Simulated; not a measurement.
# Bi2Ba2S8B2, a composed functional: a self-consistent calculation at fixed positions

Program: an electronic-structure code (development build), plane waves with its own PAW datasets. The cell is strained, with displaced atoms. It was generated, and needn't be a real material.

## Input

Lengths are in Å, energies in eV and positions fractional. Keys for the starting density, mixing and convergence are left out.

```yaml
crystal:
  lattice:
    - [0.041262, 6.448086, -0.086407]
    - [7.649011, -3.174531, 0.35992]
    - [1.243106, 0.112485, -7.387127]
  atoms:
    - { symbol: Bi, position: [0.453368, 0.906265, 0.255179] }
    - { symbol: Bi, position: [0.544991, 0.084553, 0.741006] }
    - { symbol: Ba, position: [0.825069, 0.642353, 0.690957] }
    - { symbol: Ba, position: [0.183276, 0.362519, 0.307836] }
    - { symbol: S, position: [0.329943, 0.677632, 0.545192] }
    - { symbol: S, position: [0.659782, 0.316798, 0.451823] }
    - { symbol: S, position: [0.968188, 0.931697, 0.321207] }
    - { symbol: S, position: [0.03219, 0.068502, 0.678764] }
    - { symbol: S, position: [0.607503, 0.717844, 0.067745] }
    - { symbol: S, position: [0.893291, 0.281853, 0.929146] }
    - { symbol: S, position: [0.38562, 0.280452, 0.929687] }
    - { symbol: S, position: [0.104568, 0.717516, 0.068719] }
    - { symbol: B, position: [0.899263, 0.797343, 0.15344] }
    - { symbol: B, position: [0.101314, 0.206612, 0.84522] }
kpoints:
  mp_grid: { grid: [3, 3, 3], shift: [0.5, 0.5, 0.5] }
magnetization:
  spin_polarized: false
scf:
  occupations: { method: fermi_dirac }
  lower_state_search: "off"
hamiltonian:
  pseudopotentials: { kind: paw }
  xc: { exchange: { rpw86: 0.77, pbe: 0.23 }, correlation: pbe }
basis:
  ecutwfc: 420
```

## Result

- Free energy: -44543.7375 eV per cell, -3181.6955 eV per atom (its zero depends on the PAW datasets)
- Energy extrapolated to zero smearing: -44543.7375 eV per cell
- Valence electrons: 104
- k-points at the start of the run: 14
- Spin: not polarised

Electrons near each atom are the smooth valence density's integral over a sphere (radii in Å: Bi 1.40, Ba 1.40, S 1.32, B 1.15). The spheres may overlap, only waves up to 11 Å⁻¹ are summed, and the values aren't ionic charges.

| Atom | Electrons |
|---|---|
| Bi 1 | 12.65 |
| Bi 2 | 12.62 |
| Ba 3 | 7.30 |
| Ba 4 | 7.30 |
| S 5 | 5.24 |
| S 6 | 5.23 |
| S 7 | 5.58 |
| S 8 | 5.57 |
| S 9 | 5.44 |
| S 10 | 5.49 |
| S 11 | 5.45 |
| S 12 | 5.48 |
| B 13 | 3.37 |
| B 14 | 3.42 |

Long-wave Fourier components of the smooth valence density, as the integral over the cell of the density times exp(-iG·r), in electrons:

| h k l | d, Å | Re | Im |
|---|---|---|---|
| 0 1 0 | 7.616 | 14.4 | 0.66 |
| 0 0 1 | 7.430 | 0.31 | 0.02 |
| 1 0 0 | 5.955 | -8.66 | -0.58 |
| 1 -1 0 | 5.918 | -9.61 | 0.53 |
| 0 1 1 | 5.685 | 15.2 | 0.61 |
| 0 1 -1 | 5.014 | -15.1 | -0.32 |
| 1 0 1 | 4.826 | -8.96 | 0.41 |
| 1 -1 -1 | 4.681 | -7.75 | 0.45 |
| 1 -1 1 | 4.578 | 12.1 | 0.04 |
| 1 0 -1 | 4.486 | 11.8 | -0.35 |
| 1 1 0 | 4.005 | -10.7 | 0.29 |
| 1 -2 0 | 3.972 | -11.0 | 0.65 |
| 0 2 0 | 3.808 | -9.78 | 0.35 |
| 0 0 2 | 3.715 | -16.5 | -0.26 |

This state isn't known to be the ground state.
